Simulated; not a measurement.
# MgCRh3, PBE: a self-consistent calculation at fixed positions

Program: an electronic-structure code (development build), plane waves with its own PAW datasets. The cell is a known structure type with other elements put in, then strained and with its atoms displaced. It was generated, and needn't be a real material.

## Input

Lengths are in Å, energies in eV and positions fractional. Keys for the starting density, mixing and convergence are left out.

```yaml
crystal:
  lattice:
    - [3.931024, 0.01185, -0.012336]
    - [0.01185, 3.971965, -0.002117]
    - [-0.012336, -0.002117, 3.94968]
  atoms:
    - { symbol: Mg, position: [0.997088, 0.999941, 0.977175] }
    - { symbol: C, position: [0.532054, 0.511631, 0.486526] }
    - { symbol: Rh, position: [0.00478, 0.477252, 0.539962] }
    - { symbol: Rh, position: [0.497143, 0.992646, 0.519465] }
    - { symbol: Rh, position: [0.477118, 0.486218, 0.001133] }
kpoints:
  mp_grid: { grid: [5, 5, 5], shift: [0.5, 0.5, 0.0] }
magnetization:
  spin_polarized: false
scf:
  occupations: { method: fermi_dirac, width: 0.0136 }
  lower_state_search: "off"
hamiltonian:
  pseudopotentials: { kind: paw }
  xc: pbe
basis:
  ecutwfc: 420
```

## Result

- Free energy: -21384.0399 eV per cell, -4276.8080 eV per atom (its zero depends on the PAW datasets)
- Energy extrapolated to zero smearing: -21384.0384 eV per cell
- Valence electrons: 65
- k-points at the start of the run: 63
- Spin: not polarised

Electrons near each atom are the smooth valence density's integral over a sphere (radii in Å: Mg 1.40, C 1.06, Rh 1.40). The spheres may overlap, only waves up to 11 Å⁻¹ are summed, and the values aren't ionic charges.

| Atom | Electrons |
|---|---|
| Mg 1 | 9.33 |
| C 2 | 4.44 |
| Rh 3 | 16.83 |
| Rh 4 | 16.75 |
| Rh 5 | 16.77 |

Long-wave Fourier components of the smooth valence density, as its integral over the cell times exp(-iG·r), in electrons:

| h k l | d, Å | Re | Im |
|---|---|---|---|
| 0 1 0 | 3.972 | -7.56 | -2.15 |
| 0 0 1 | 3.950 | -7.28 | 5.60 |
| 1 0 0 | 3.931 | -7.50 | -1.73 |
| 1 1 0 | 2.802 | -1.40 | 0.01 |
| 0 1 -1 | 2.802 | -1.81 | -0.15 |
| 0 1 1 | 2.799 | -1.19 | -0.10 |
| 1 0 -1 | 2.795 | -1.00 | -3.84 |
| 1 -1 0 | 2.786 | -0.99 | 2.43 |
| 1 0 1 | 2.777 | -0.77 | 1.24 |
| 1 1 -1 | 2.291 | 27.9 | 6.07 |
| 1 -1 -1 | 2.280 | 28.5 | 1.46 |
| 1 1 1 | 2.280 | 28.3 | 1.52 |
| 1 -1 1 | 2.272 | 27.6 | -3.02 |
| 0 2 0 | 1.986 | 26.2 | 3.40 |

This state isn't known to be the ground state.
